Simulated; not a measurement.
# Pb3C6Se6, r2SCAN: a self-consistent calculation at fixed positions

Program: an electronic-structure code (development build), plane waves with its own PAW datasets. The cell is a known structure type with other elements put in, at an estimated volume. It was generated, and needn't be a real material.

## Input

Lengths are in Å, energies in eV and positions fractional. Keys for the starting density, mixing and convergence are left out.

```yaml
crystal:
  lattice:
    - [9.317787, 0.0, 0.0]
    - [-4.658888, 8.069439, 0.0]
    - [0.0, 0.0, 4.113559]
  atoms:
    - { symbol: Pb, position: [0.5, 0.5, 0.5] }
    - { symbol: Pb, position: [0.0, 0.5, 0.5] }
    - { symbol: Pb, position: [0.5, 0.0, 0.5] }
    - { symbol: C, position: [0.9108, 0.8216, 0.0] }
    - { symbol: C, position: [0.0892, 0.9108, 0.0] }
    - { symbol: C, position: [0.1784, 0.0892, 0.0] }
    - { symbol: C, position: [0.0892, 0.1784, 0.0] }
    - { symbol: C, position: [0.9108, 0.0892, 0.0] }
    - { symbol: C, position: [0.8216, 0.9108, 0.0] }
    - { symbol: Se, position: [0.79572, 0.59144, 0.0] }
    - { symbol: Se, position: [0.20428, 0.79572, 0.0] }
    - { symbol: Se, position: [0.40856, 0.20428, 0.0] }
    - { symbol: Se, position: [0.20428, 0.40856, 0.0] }
    - { symbol: Se, position: [0.79572, 0.20428, 0.0] }
    - { symbol: Se, position: [0.59144, 0.79572, 0.0] }
kpoints:
  mp_grid: { grid: [3, 3, 5], shift: [0.0, 0.0, 0.0] }
magnetization:
  spin_polarized: false
scf:
  occupations: { method: gaussian, width: 0.0237 }
  lower_state_search: "off"
hamiltonian:
  pseudopotentials: { kind: paw }
  xc: r2scan
basis:
  ecutwfc: 500
```

## Result

- Free energy: -70140.3013 eV per cell, -4676.0201 eV per atom (its zero depends on the PAW datasets)
- Energy extrapolated to zero smearing: -70140.3013 eV per cell
- Valence electrons: 162
- k-points at the start of the run: 9
- Spin: not polarised

Electrons near each atom are the smooth valence density's integral over a sphere (radii in Å: Pb 1.40, C 1.06, Se 1.40). The spheres may overlap, only waves up to 11 Å⁻¹ are summed, and the values aren't ionic charges.

| Atom | Electrons |
|---|---|
| Pb 1 | 11.84 |
| Pb 2 | 11.84 |
| Pb 3 | 11.84 |
| C 4 | 4.46 |
| C 5 | 4.46 |
| C 6 | 4.46 |
| C 7 | 4.46 |
| C 8 | 4.46 |
| C 9 | 4.46 |
| Se 10 | 15.30 |
| Se 11 | 15.30 |
| Se 12 | 15.30 |
| Se 13 | 15.30 |
| Se 14 | 15.30 |
| Se 15 | 15.30 |

Long-wave Fourier components of the smooth valence density, as its integral over the cell times exp(-iG·r), in electrons:

| h k l | d, Å | Re | Im |
|---|---|---|---|
| 0 1 0 | 8.069 | -5.04 | 0.00 |
| 1 0 0 | 8.069 | -5.04 | 0.00 |
| 1 -1 0 | 8.069 | -5.04 | 0.00 |
| 1 1 0 | 4.659 | -19.5 | 0.00 |
| 1 -2 0 | 4.659 | -19.5 | 0.00 |
| 2 -1 0 | 4.659 | -19.5 | 0.00 |
| 0 0 1 | 4.114 | 65.7 | 0.00 |
| 0 2 0 | 4.035 | -2.12 | 0.00 |
| 2 0 0 | 4.035 | -2.12 | 0.00 |
| 2 -2 0 | 4.035 | -2.12 | 0.00 |
| 0 1 1 | 3.665 | 13.7 | 0.00 |
| 0 1 -1 | 3.665 | 13.7 | 0.00 |
| 1 0 1 | 3.665 | 13.7 | 0.00 |
| 1 0 -1 | 3.665 | 13.7 | 0.00 |

This state isn't known to be the ground state.
